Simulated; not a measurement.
# F10Ta4, a composed functional: a self-consistent calculation at fixed positions

Program: an electronic-structure code (development build), plane waves with its own PAW datasets. The cell is a known structure type with other elements put in, then strained and with its atoms displaced. It was generated, and needn't be a real material.

## Input

Lengths are in Å, energies in eV and positions fractional. Keys for the starting density, mixing and convergence are left out.

```yaml
crystal:
  lattice:
    - [6.696515, -0.007587, 0.01561]
    - [-0.004487, 3.960459, -0.015611]
    - [0.01957, -0.033091, 8.463851]
  atoms:
    - { symbol: F, position: [0.326209, 0.980013, 0.010574] }
    - { symbol: F, position: [0.664799, 0.04345, 0.996846] }
    - { symbol: F, position: [0.319802, 0.009157, 0.491789] }
    - { symbol: F, position: [0.67077, 0.966249, 0.486388] }
    - { symbol: F, position: [0.488217, 0.511274, 0.249864] }
    - { symbol: F, position: [0.495564, 0.519807, 0.760703] }
    - { symbol: Ta, position: [0.500187, 0.521449, 0.003011] }
    - { symbol: Ta, position: [0.514016, 0.482864, 0.482963] }
    - { symbol: F, position: [0.033875, 0.475925, 0.00936] }
    - { symbol: F, position: [0.012336, 0.491533, 0.512325] }
    - { symbol: Ta, position: [0.977073, 0.952996, 0.001575] }
    - { symbol: Ta, position: [0.984926, 0.040089, 0.505592] }
    - { symbol: F, position: [0.986457, 0.998163, 0.258421] }
    - { symbol: F, position: [0.997745, 0.035478, 0.763047] }
kpoints:
  mp_grid: { grid: [3, 5, 2], shift: [0.0, 0.5, 0.5] }
magnetization:
  spin_polarized: false
scf:
  occupations: { method: cold, width: 0.041 }
  lower_state_search: "off"
hamiltonian:
  pseudopotentials: { kind: paw }
  xc:
    exchange: { pbe: { weight: 1.0, kappa: 1.021, mu: 0.1282 } }
    correlation: pbe
basis:
  ecutwfc: 420
```

## Result

- Free energy: -47198.3182 eV per cell, -3371.3084 eV per atom (its zero depends on the PAW datasets)
- Energy extrapolated to zero smearing: -47198.3177 eV per cell
- Valence electrons: 122
- k-points at the start of the run: 15
- Spin: not polarised

Electrons near each atom are the smooth valence density's integral over a sphere (radii in Å: F 0.96, Ta 1.40). The spheres may overlap, only waves up to 11 Å⁻¹ are summed, and the values aren't ionic charges.

| Atom | Electrons |
|---|---|
| F 1 | 6.69 |
| F 2 | 6.72 |
| F 3 | 6.68 |
| F 4 | 6.72 |
| F 5 | 6.74 |
| F 6 | 6.68 |
| Ta 7 | 11.09 |
| Ta 8 | 11.04 |
| F 9 | 6.78 |
| F 10 | 6.84 |
| Ta 11 | 11.31 |
| Ta 12 | 11.54 |
| F 13 | 6.70 |
| F 14 | 6.71 |

Long-wave Fourier components of the smooth valence density, as its integral over the cell times exp(-iG·r), in electrons:

| h k l | d, Å | Re | Im |
|---|---|---|---|
| 0 0 1 | 8.464 | 0.73 | -2.30 |
| 1 0 0 | 6.696 | 0.52 | 1.41 |
| 1 0 1 | 5.263 | -1.06 | 0.91 |
| 1 0 -1 | 5.240 | -0.86 | -3.29 |
| 0 0 2 | 4.232 | 47.0 | 2.71 |
| 0 1 0 | 3.960 | 10.8 | -0.65 |
| 0 1 -1 | 3.598 | -1.57 | 4.02 |
| 1 0 2 | 3.585 | -0.88 | -2.68 |
| 0 1 1 | 3.576 | 0.78 | 3.73 |
| 1 0 -2 | 3.570 | 2.16 | 3.92 |
| 1 -1 0 | 3.412 | 29.6 | 6.45 |
| 1 1 0 | 3.405 | 30.2 | -0.33 |
| 2 0 0 | 3.348 | 48.7 | 0.58 |
| 1 -1 1 | 3.175 | -3.35 | -1.29 |

This state isn't known to be the ground state.
